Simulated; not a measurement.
# Al4P4, PBE: a self-consistent calculation at fixed positions

Program: an electronic-structure code (development build), plane waves with its own PAW datasets. The cell is disordered. It was generated, and needn't be a real material.

## Input

Lengths are in Å, energies in eV and positions fractional. Keys for the starting density, mixing and convergence are left out.

```yaml
crystal:
  lattice:
    - [4.753308, 0.533089, 0.416546]
    - [-0.095583, 6.849357, -0.070213]
    - [-0.636122, -1.13822, 5.503206]
  atoms:
    - { symbol: Al, position: [0.164522, 0.290239, 0.034206] }
    - { symbol: Al, position: [0.636117, 0.466263, 0.870944] }
    - { symbol: Al, position: [0.62908, 0.622217, 0.401517] }
    - { symbol: Al, position: [0.010885, 0.034496, 0.580702] }
    - { symbol: P, position: [0.681726, 0.199995, 0.24092] }
    - { symbol: P, position: [0.142114, 0.635149, 0.675958] }
    - { symbol: P, position: [0.687972, 0.874557, 0.86663] }
    - { symbol: P, position: [0.272314, 0.87611, 0.153912] }
kpoints:
  mp_grid: { grid: [4, 3, 3], shift: [0.5, 0.0, 0.5] }
magnetization:
  spin_polarized: false
scf:
  occupations: { method: fermi_dirac }
  lower_state_search: "off"
hamiltonian:
  pseudopotentials: { kind: paw }
  xc: pbe
basis:
  ecutwfc: 420
```

## Result

- Free energy: -5168.6688 eV per cell, -646.0836 eV per atom (its zero depends on the PAW datasets)
- Energy extrapolated to zero smearing: -5168.5901 eV per cell
- Valence electrons: 32
- k-points at the start of the run: 18
- Spin: not polarised

Electrons near each atom are the smooth valence density's integral over a sphere (radii in Å: Al 1.40, P 1.39). The spheres may overlap, only waves up to 11 Å⁻¹ are summed, and the values aren't ionic charges.

| Atom | Electrons |
|---|---|
| Al 1 | 1.73 |
| Al 2 | 1.75 |
| Al 3 | 1.73 |
| Al 4 | 1.72 |
| P 5 | 4.15 |
| P 6 | 4.13 |
| P 7 | 4.16 |
| P 8 | 4.08 |

Long-wave Fourier components of the smooth valence density, as its integral over the cell times exp(-iG·r), in electrons:

| h k l | d, Å | Re | Im |
|---|---|---|---|
| 0 1 0 | 6.672 | 2.26 | 3.41 |
| 0 0 1 | 5.527 | 3.06 | 0.09 |
| 1 0 0 | 4.777 | -0.75 | 1.02 |
| 0 1 -1 | 4.766 | 6.67 | 2.23 |
| 1 1 0 | 4.057 | 2.56 | 1.06 |
| 0 1 1 | 3.882 | -1.76 | -2.55 |
| 1 -1 0 | 3.732 | -3.19 | 0.56 |
| 1 0 -1 | 3.669 | -1.83 | -1.90 |
| 1 0 1 | 3.562 | -1.61 | 2.64 |
| 1 1 -1 | 3.534 | 1.08 | 2.02 |
| 0 2 0 | 3.336 | -1.35 | 0.51 |
| 1 -1 1 | 3.234 | -2.25 | 2.65 |
| 0 2 -1 | 3.159 | -0.99 | 2.15 |
| 1 1 1 | 3.058 | -3.17 | -3.60 |

This state isn't known to be the ground state.
